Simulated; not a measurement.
# Ge2Mn2Na4O8, a composed functional: a self-consistent calculation at fixed positions

Program: an electronic-structure code (development build), plane waves with its own PAW datasets. The cell is a known structure type with other elements put in, at an estimated volume. It was generated, and needn't be a real material.

## Input

Lengths are in Å, energies in eV and positions fractional. Keys for the starting density, mixing and convergence are left out.

```yaml
crystal:
  lattice:
    - [7.08357825, 0.0, 0.0]
    - [0.0, 5.52733984, 0.0]
    - [0.00607967, 0.0, 5.27582208]
  atoms:
    - { symbol: Ge, position: [0.2471, 0.68457, 0.0045] }
    - { symbol: Ge, position: [0.7471, 0.31543, 0.5045] }
    - { symbol: Mn, position: [0.0, 0.18611, 0.0] }
    - { symbol: Mn, position: [0.5, 0.81389, 0.5] }
    - { symbol: Na, position: [0.2504, 0.3202, 0.4891] }
    - { symbol: Na, position: [0.7504, 0.6798, 0.9891] }
    - { symbol: Na, position: [0.9953, 0.8197, 0.4915] }
    - { symbol: Na, position: [0.4953, 0.1803, 0.9915] }
    - { symbol: O, position: [0.222, 0.3841, 0.9235] }
    - { symbol: O, position: [0.722, 0.6159, 0.4235] }
    - { symbol: O, position: [0.2741, 0.7067, 0.33] }
    - { symbol: O, position: [0.7741, 0.2933, 0.83] }
    - { symbol: O, position: [0.0473, 0.8465, 0.9205] }
    - { symbol: O, position: [0.5473, 0.1535, 0.4205] }
    - { symbol: O, position: [0.4515, 0.7933, 0.8629] }
    - { symbol: O, position: [0.9515, 0.2067, 0.3629] }
kpoints:
  mp_grid: { grid: [3, 3, 4], shift: [0.0, 0.5, 0.0] }
magnetization:
  spin_polarized: false
scf:
  occupations: { method: cold, width: 0.0662 }
  lower_state_search: "off"
hamiltonian:
  pseudopotentials: { kind: paw }
  xc:
    exchange: { pbe: { weight: 1.0, kappa: 0.677, mu: 0.2555 } }
    correlation: { pbe: { weight: 1.0, beta: 0.0625 } }
basis:
  ecutwfc: 420
```

## Result

- Free energy: -26956.0137 eV per cell, -1684.7509 eV per atom (its zero depends on the PAW datasets)
- Energy extrapolated to zero smearing: -26956.0077 eV per cell
- Valence electrons: 142
- k-points at the start of the run: 14
- Spin: not polarised

Electrons near each atom are the smooth valence density's integral over a sphere (radii in Å: Ge 1.40, Mn 1.40, Na 1.40, O 0.95). The spheres may overlap, only waves up to 11 Å⁻¹ are summed, and the values aren't ionic charges.

| Atom | Electrons |
|---|---|
| Ge 1 | 15.39 |
| Ge 2 | 15.39 |
| Mn 3 | 15.02 |
| Mn 4 | 15.02 |
| Na 5 | 8.47 |
| Na 6 | 8.47 |
| Na 7 | 8.54 |
| Na 8 | 8.54 |
| O 9 | 5.79 |
| O 10 | 5.79 |
| O 11 | 5.79 |
| O 12 | 5.79 |
| O 13 | 5.78 |
| O 14 | 5.78 |
| O 15 | 5.78 |
| O 16 | 5.78 |

Long-wave Fourier components of the smooth valence density, as its integral over the cell times exp(-iG·r), in electrons:

| h k l | d, Å | Re | Im |
|---|---|---|---|
| 0 1 0 | 5.527 | -1.39 | 0.00 |
| 1 1 0 | 4.358 | 15.3 | -12.8 |
| 1 -1 0 | 4.358 | -15.3 | 12.8 |
| 1 0 1 | 4.234 | 12.4 | -18.0 |
| 1 0 -1 | 4.229 | 16.6 | -15.3 |
| 0 1 1 | 3.816 | 0.65 | 0.94 |
| 0 1 -1 | 3.816 | -0.65 | 0.94 |
| 2 0 0 | 3.542 | -0.33 | -0.19 |
| 1 1 1 | 3.361 | 5.25 | 4.40 |
| 1 -1 1 | 3.361 | 5.25 | 4.40 |
| 1 1 -1 | 3.359 | 3.23 | 5.64 |
| 1 -1 -1 | 3.359 | 3.23 | 5.64 |
| 2 1 0 | 2.982 | 42.1 | 0.69 |
| 2 -1 0 | 2.982 | 42.1 | 0.69 |

This state isn't known to be the ground state.
